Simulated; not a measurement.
# S4Au2Ni2, LDA +U: a self-consistent calculation at fixed positions

Program: an electronic-structure code (development build), plane waves with its own PAW datasets. The cell is a known structure type with other elements put in, at an estimated volume. It was generated, and needn't be a real material.

## Input

Lengths are in Å, energies in eV and positions fractional. Keys for the starting density, mixing and convergence are left out.

```yaml
crystal:
  lattice:
    - [1.57281816, 2.72419908, 0.0]
    - [-1.57281816, 2.72419908, 0.0]
    - [0.0, 0.0, 14.68849424]
  atoms:
    - { symbol: S, position: [0.0, 0.0, 0.156] }
    - { symbol: S, position: [0.0, 0.0, 0.656] }
    - { symbol: S, position: [0.0, 0.0, 0.344] }
    - { symbol: S, position: [0.0, 0.0, 0.844] }
    - { symbol: Au, position: [0.0, 0.0, 0.5] }
    - { symbol: Au, position: [0.0, 0.0, 0.0] }
    - { symbol: Ni, position: [0.3333, 0.3334, 0.25], spin: 2.0 }
    - { symbol: Ni, position: [0.6666, 0.6667, 0.75], spin: 2.0 }
kpoints:
  mp_grid: { grid: [7, 7, 2], shift: [0.0, 0.0, 0.5] }
magnetization:
  spin_polarized: true
scf:
  occupations: { method: fermi_dirac }
hamiltonian:
  pseudopotentials: { kind: paw }
  xc: lda
  hubbard:
    projectors: all-electron-ortho-atomic
    sites: [{ species: Ni, l: d, u_eff: 4.62 }]
basis:
  ecutwfc: 420
```

## Result

- Free energy: -40751.2051 eV per cell, -5093.9006 eV per atom (its zero depends on the PAW datasets)
- Energy extrapolated to zero smearing: -40751.1391 eV per cell
- Valence electrons: 98
- k-points at the start of the run: 49 (the crystal's symmetry wasn't imposed)
- Spin: collinear
- Total spin moment of the cell: about 1.2 μB

Electrons near each atom are the smooth valence density's integral over a sphere (radii in Å: S 1.32, Au 1.40, Ni 1.38). The spheres may overlap, only waves up to 11 Å⁻¹ are summed, and the values aren't ionic charges. The spin moments are the program's own, from other spheres that don't overlap.

| Atom | Electrons | Spin moment, μB |
|---|---|---|
| S 1 | 5.48 | 0.06 |
| S 2 | 5.46 | 0.01 |
| S 3 | 5.48 | 0.06 |
| S 4 | 5.46 | 0.01 |
| Au 5 | 17.92 | 0.01 |
| Au 6 | 17.92 | 0.01 |
| Ni 7 | 18.23 | 0.73 |
| Ni 8 | 18.27 | 0.17 |

Long-wave Fourier components of the smooth valence density, as its integral over the cell times exp(-iG·r), in electrons:

| h k l | d, Å | Re | Im |
|---|---|---|---|
| 0 0 2 | 7.344 | -7.25 | 0.00 |
| 0 0 3 | 4.896 | 0.00 | -0.02 |
| 0 0 4 | 3.672 | 47.2 | 0.00 |
| 0 0 5 | 2.938 | 0.00 | 0.04 |
| 0 1 0 | 2.724 | 16.7 | 0.03 |
| 1 0 0 | 2.724 | 16.7 | 0.02 |
| 1 1 0 | 2.724 | 16.7 | -0.02 |
| 0 1 1 | 2.679 | -22.3 | -0.02 |
| 0 1 -1 | 2.679 | 22.3 | 0.02 |
| 1 0 1 | 2.679 | -22.3 | -0.04 |
| 1 0 -1 | 2.679 | 22.3 | 0.04 |
| 1 1 1 | 2.679 | 22.3 | -0.03 |
| 1 1 -1 | 2.679 | -22.3 | 0.03 |
| 0 1 2 | 2.554 | 29.5 | -0.03 |

This state isn't known to be the ground state.
